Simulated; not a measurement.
# In2Rh3Dy3, PBE: a self-consistent calculation at fixed positions

Program: an electronic-structure code (development build), plane waves with its own PAW datasets. The cell is a crystal's, with a point defect. It was generated, and needn't be a real material.

## Input

Lengths are in Å, energies in eV and positions fractional. Keys for the starting density, mixing and convergence are left out.

```yaml
crystal:
  lattice:
    - [7.363302, 0.217828, -0.033438]
    - [-3.493007, 6.076497, 0.193704]
    - [-0.017372, 0.106177, 3.717739]
  atoms:
    - { symbol: In, position: [0.226801, 0.013105, 0.063761] }
    - { symbol: In, position: [0.029392, 0.280141, 0.965432] }
    - { symbol: Rh, position: [0.008993, 0.017576, 0.55455] }
    - { symbol: Rh, position: [0.365011, 0.721225, 0.934242] }
    - { symbol: Rh, position: [0.692841, 0.30647, 0.953702] }
    - { symbol: Dy, position: [0.59014, 0.017698, 0.477447] }
    - { symbol: Dy, position: [0.436388, 0.430534, 0.418147] }
    - { symbol: Dy, position: [0.966575, 0.594339, 0.523462] }
kpoints:
  mp_grid: { grid: [3, 3, 5], shift: [0.0, 0.5, 0.0] }
magnetization:
  spin_polarized: false
scf:
  occupations: { method: fermi_dirac }
  lower_state_search: "off"
hamiltonian:
  pseudopotentials: { kind: paw }
  xc: pbe
basis:
  ecutwfc: 420
```

## Result

- Free energy: -62211.7838 eV per cell, -7776.4730 eV per atom (its zero depends on the PAW datasets)
- Energy extrapolated to zero smearing: -62210.6570 eV per cell
- Valence electrons: 137
- k-points at the start of the run: 23
- Spin: not polarised

Electrons near each atom are the smooth valence density's integral over a sphere (radii in Å: In 1.40, Rh 1.40, Dy 1.40). The spheres may overlap, only waves up to 11 Å⁻¹ are summed, and the values aren't ionic charges.

| Atom | Electrons |
|---|---|
| In 1 | 11.89 |
| In 2 | 11.87 |
| Rh 3 | 16.57 |
| Rh 4 | 16.32 |
| Rh 5 | 16.56 |
| Dy 6 | 18.26 |
| Dy 7 | 17.95 |
| Dy 8 | 18.08 |

Long-wave Fourier components of the smooth valence density, as its integral over the cell times exp(-iG·r), in electrons:

| h k l | d, Å | Re | Im |
|---|---|---|---|
| 1 0 0 | 6.491 | -1.37 | -5.03 |
| 0 1 0 | 6.170 | 3.16 | -12.5 |
| 1 -1 0 | 6.155 | -13.7 | -2.44 |
| 0 0 1 | 3.713 | -12.6 | 4.29 |
| 1 1 0 | 3.686 | 17.8 | -0.47 |
| 2 -1 0 | 3.676 | 15.6 | -30.8 |
| 1 -2 0 | 3.501 | 4.27 | 16.9 |
| 0 1 1 | 3.265 | -5.88 | -7.26 |
| 1 0 1 | 3.251 | -8.00 | -0.48 |
| 2 0 0 | 3.246 | 28.3 | 0.20 |
| 1 -1 -1 | 3.235 | -9.91 | 13.7 |
| 1 0 -1 | 3.196 | 0.39 | -21.2 |
| 1 -1 1 | 3.126 | -18.3 | -3.10 |
| 0 1 -1 | 3.103 | 1.48 | -8.52 |

This state isn't known to be the ground state.
